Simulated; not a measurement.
# Mg2Na2O6C2, r2SCAN: a self-consistent calculation at fixed positions

Program: an electronic-structure code (development build), plane waves with its own PAW datasets. The cell is a known structure type with other elements put in, at an estimated volume, with no exact symmetry. It was generated, and needn't be a real material.

## Input

Lengths are in Å, energies in eV and positions fractional. Keys for the starting density, mixing and convergence are left out.

```yaml
crystal:
  lattice:
    - [5.06416854, -0.08593913, -0.11078978]
    - [2.60751757, -4.44796471, -0.08819419]
    - [1.0610078, -0.05657935, -5.52613316]
  atoms:
    - { symbol: Mg, position: [0.985932, 0.004513, 0.002059] }
    - { symbol: Mg, position: [0.986622, 0.011774, 0.501556] }
    - { symbol: Na, position: [0.304794, 0.353356, 0.770292] }
    - { symbol: Na, position: [0.703678, 0.678627, 0.231774] }
    - { symbol: O, position: [0.840491, 0.800666, 0.780333] }
    - { symbol: O, position: [0.364489, 0.794857, 0.711349] }
    - { symbol: O, position: [0.178586, 0.174072, 0.215716] }
    - { symbol: O, position: [0.617654, 0.159299, 0.295836] }
    - { symbol: O, position: [0.852048, 0.322058, 0.751902] }
    - { symbol: O, position: [0.197954, 0.616222, 0.260399] }
    - { symbol: C, position: [0.673849, 0.652399, 0.731552] }
    - { symbol: C, position: [0.346823, 0.355067, 0.239003] }
kpoints:
  mp_grid: { grid: [4, 4, 3], shift: [0.0, 0.5, 0.5] }
magnetization:
  spin_polarized: false
scf:
  occupations: { method: fermi_dirac }
  lower_state_search: "off"
hamiltonian:
  pseudopotentials: { kind: paw }
  xc: r2scan
basis:
  ecutwfc: 500
```

## Result

- Free energy: -10746.1721 eV per cell, -895.5143 eV per atom (its zero depends on the PAW datasets)
- Energy extrapolated to zero smearing: -10746.0845 eV per cell
- Valence electrons: 82
- k-points at the start of the run: 24
- Spin: not polarised

Electrons near each atom are the smooth valence density's integral over a sphere (radii in Å: Mg 1.40, Na 1.40, O 0.95, C 1.06). The spheres may overlap, only waves up to 11 Å⁻¹ are summed, and the values aren't ionic charges.

| Atom | Electrons |
|---|---|
| Mg 1 | 9.55 |
| Mg 2 | 9.62 |
| Na 3 | 8.41 |
| Na 4 | 8.39 |
| O 5 | 5.83 |
| O 6 | 5.92 |
| O 7 | 5.77 |
| O 8 | 6.04 |
| O 9 | 5.88 |
| O 10 | 6.21 |
| C 11 | 4.71 |
| C 12 | 5.86 |

Long-wave Fourier components of the smooth valence density, as its integral over the cell times exp(-iG·r), in electrons:

| h k l | d, Å | Re | Im |
|---|---|---|---|
| 0 0 1 | 5.501 | 0.80 | 0.21 |
| 0 1 0 | 4.403 | 7.26 | -0.27 |
| 1 1 0 | 4.373 | 6.00 | 2.64 |
| 1 0 0 | 4.260 | 11.2 | 0.33 |
| 1 1 1 | 3.796 | 0.71 | 3.33 |
| 1 0 1 | 3.693 | 1.04 | 1.75 |
| 0 1 1 | 3.461 | -2.51 | -2.05 |
| 0 1 -1 | 3.415 | 0.65 | 1.12 |
| 1 1 -1 | 3.142 | -6.04 | -2.54 |
| 1 0 -1 | 3.116 | 2.39 | -2.41 |
| 0 0 2 | 2.751 | -25.9 | -0.13 |
| 1 1 2 | 2.560 | 11.8 | -1.17 |
| 1 2 0 | 2.559 | 20.4 | -3.39 |
| 1 0 2 | 2.519 | 13.8 | 1.94 |

This state isn't known to be the ground state.
